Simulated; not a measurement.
# Os7Gd4, PBE: a self-consistent calculation at fixed positions

Program: an electronic-structure code (development build), plane waves with its own PAW datasets. The cell is a crystal's, with a point defect. It was generated, and needn't be a real material.

## Input

Lengths are in Å, energies in eV and positions fractional. Keys for the starting density, mixing and convergence are left out.

```yaml
crystal:
  lattice:
    - [5.242524, 0.000268, -4.3e-05]
    - [-2.62103, 4.540011, -0.000171]
    - [-7.2e-05, -0.000369, 8.710361]
  atoms:
    - { symbol: Os, position: [0.995098, 0.001061, 0.503293] }
    - { symbol: Os, position: [0.837521, 0.673219, 0.242179] }
    - { symbol: Os, position: [0.161462, 0.840164, 0.742711] }
    - { symbol: Os, position: [0.35799, 0.176619, 0.254381] }
    - { symbol: Os, position: [0.144003, 0.317427, 0.74086] }
    - { symbol: Os, position: [0.825267, 0.17138, 0.256455] }
    - { symbol: Os, position: [0.666787, 0.839497, 0.75858] }
    - { symbol: Gd, position: [0.326126, 0.663181, 0.056544] }
    - { symbol: Gd, position: [0.668915, 0.338579, 0.561181] }
    - { symbol: Gd, position: [0.335872, 0.652643, 0.441188] }
    - { symbol: Gd, position: [0.676265, 0.335473, 0.93814] }
kpoints:
  mp_grid: { grid: [4, 4, 2], shift: [0.0, 0.0, 0.0] }
magnetization:
  spin_polarized: false
scf:
  occupations: { method: fermi_dirac }
  lower_state_search: "off"
hamiltonian:
  pseudopotentials: { kind: paw }
  xc: pbe
basis:
  ecutwfc: 420
```

## Result

- Free energy: -116992.9221 eV per cell, -10635.7202 eV per atom (its zero depends on the PAW datasets)
- Energy extrapolated to zero smearing: -116991.4708 eV per cell
- Valence electrons: 184
- k-points at the start of the run: 20
- Spin: not polarised

Electrons near each atom are the smooth valence density's integral over a sphere (radii in Å: Os 1.40, Gd 1.40). The spheres may overlap, only waves up to 11 Å⁻¹ are summed, and the values aren't ionic charges.

| Atom | Electrons |
|---|---|
| Os 1 | 15.13 |
| Os 2 | 14.97 |
| Os 3 | 15.05 |
| Os 4 | 15.02 |
| Os 5 | 15.10 |
| Os 6 | 15.04 |
| Os 7 | 15.02 |
| Gd 8 | 16.00 |
| Gd 9 | 16.10 |
| Gd 10 | 16.08 |
| Gd 11 | 16.02 |

Long-wave Fourier components of the smooth valence density, as its integral over the cell times exp(-iG·r), in electrons:

| h k l | d, Å | Re | Im |
|---|---|---|---|
| 0 0 1 | 8.710 | -15.8 | 1.04 |
| 1 0 0 | 4.540 | -1.75 | 3.12 |
| 0 1 0 | 4.540 | -3.42 | -1.94 |
| 1 -1 0 | 4.540 | -4.05 | 0.24 |
| 0 0 2 | 4.355 | -20.3 | -0.87 |
| 1 0 -1 | 4.026 | -14.3 | -2.28 |
| 0 1 -1 | 4.026 | -7.74 | -0.18 |
| 1 0 1 | 4.026 | -7.81 | 4.89 |
| 1 -1 1 | 4.026 | -17.2 | 0.19 |
| 0 1 1 | 4.026 | -14.0 | 4.91 |
| 1 -1 -1 | 4.026 | -8.54 | -1.84 |
| 1 0 -2 | 3.143 | -12.8 | 0.74 |
| 0 1 -2 | 3.143 | -19.1 | 0.64 |
| 1 0 2 | 3.143 | -17.3 | -4.75 |

This state isn't known to be the ground state.
